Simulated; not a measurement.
# Ga2Na2P4K4, PBE with spin-orbit coupling: a self-consistent calculation at fixed positions

Program: an electronic-structure code (development build), plane waves with its own PAW datasets. The cell is strained, with displaced atoms. It was generated, and needn't be a real material.

## Input

Lengths are in Å, energies in eV and positions fractional. Keys for the starting density, mixing and convergence are left out.

```yaml
crystal:
  lattice:
    - [0.068039, 0.091384, 6.391484]
    - [6.297886, 0.219933, 0.070293]
    - [3.355875, 7.01581, -3.057162]
  atoms:
    - { symbol: Ga, position: [0.754105, 0.499294, 0.996913] }
    - { symbol: Ga, position: [0.256983, 0.496774, 0.998717] }
    - { symbol: Na, position: [0.25727, 0.012278, 0.991161] }
    - { symbol: Na, position: [0.744974, 5.8e-05, 0.997428] }
    - { symbol: P, position: [0.595735, 0.594667, 0.189012] }
    - { symbol: P, position: [0.409064, 0.38963, 0.814689] }
    - { symbol: P, position: [0.922264, 0.80322, 0.813487] }
    - { symbol: P, position: [0.079916, 0.210343, 0.170666] }
    - { symbol: K, position: [0.831774, 0.416848, 0.65238] }
    - { symbol: K, position: [0.168261, 0.592515, 0.349368] }
    - { symbol: K, position: [0.657636, 0.071627, 0.348402] }
    - { symbol: K, position: [0.325196, 0.937972, 0.646964] }
kpoints:
  mp_grid: { grid: [3, 3, 3], shift: [0.0, 0.0, 0.0] }
magnetization:
  noncollinear: true
  spin_orbit: true
scf:
  occupations: { method: methfessel_paxton, width: 0.2063 }
hamiltonian:
  pseudopotentials: { kind: paw_fr }
  xc: pbe
basis:
  ecutwfc: 420
```

## Result

- Free energy: -19717.9933 eV per cell, -1643.1661 eV per atom (its zero depends on the PAW datasets)
- Energy extrapolated to zero smearing: -19717.9933 eV per cell
- Valence electrons: 100
- k-points at the start of the run: 14
- Spin: spinor wavefunctions, with every site's spin moment under 0.01 μB

Electrons near each atom are the smooth valence density's integral over a sphere (radii in Å: Ga 1.40, Na 1.40, P 1.39, K 1.40). The spheres may overlap, only waves up to 11 Å⁻¹ are summed, and the values aren't ionic charges.

| Atom | Electrons |
|---|---|
| Ga 1 | 12.26 |
| Ga 2 | 12.29 |
| Na 3 | 8.48 |
| Na 4 | 8.47 |
| P 5 | 4.54 |
| P 6 | 4.57 |
| P 7 | 4.55 |
| P 8 | 4.62 |
| K 9 | 7.87 |
| K 10 | 7.85 |
| K 11 | 7.90 |
| K 12 | 7.89 |

Long-wave Fourier components of the smooth valence density, as its integral over the cell times exp(-iG·r), in electrons:

| h k l | d, Å | Re | Im |
|---|---|---|---|
| 0 0 1 | 6.937 | 29.4 | 1.00 |
| 0 1 1 | 5.880 | -10.2 | -0.89 |
| 1 0 0 | 5.866 | -0.60 | -0.32 |
| 1 0 -1 | 5.742 | -0.85 | -0.52 |
| 0 1 0 | 5.582 | -9.99 | -1.35 |
| 1 1 0 | 4.527 | -1.09 | 0.15 |
| 1 -1 -1 | 4.436 | 1.58 | -0.05 |
| 1 1 1 | 3.918 | 9.48 | -0.02 |
| 0 1 2 | 3.854 | -6.35 | -0.37 |
| 1 0 1 | 3.797 | 0.15 | 0.84 |
| 1 -1 -2 | 3.788 | 8.30 | 1.44 |
| 1 0 -2 | 3.697 | -1.06 | 0.37 |
| 1 -1 0 | 3.688 | -10.3 | -1.33 |
| 1 1 -1 | 3.676 | -10.4 | 0.08 |

This state isn't known to be the ground state.
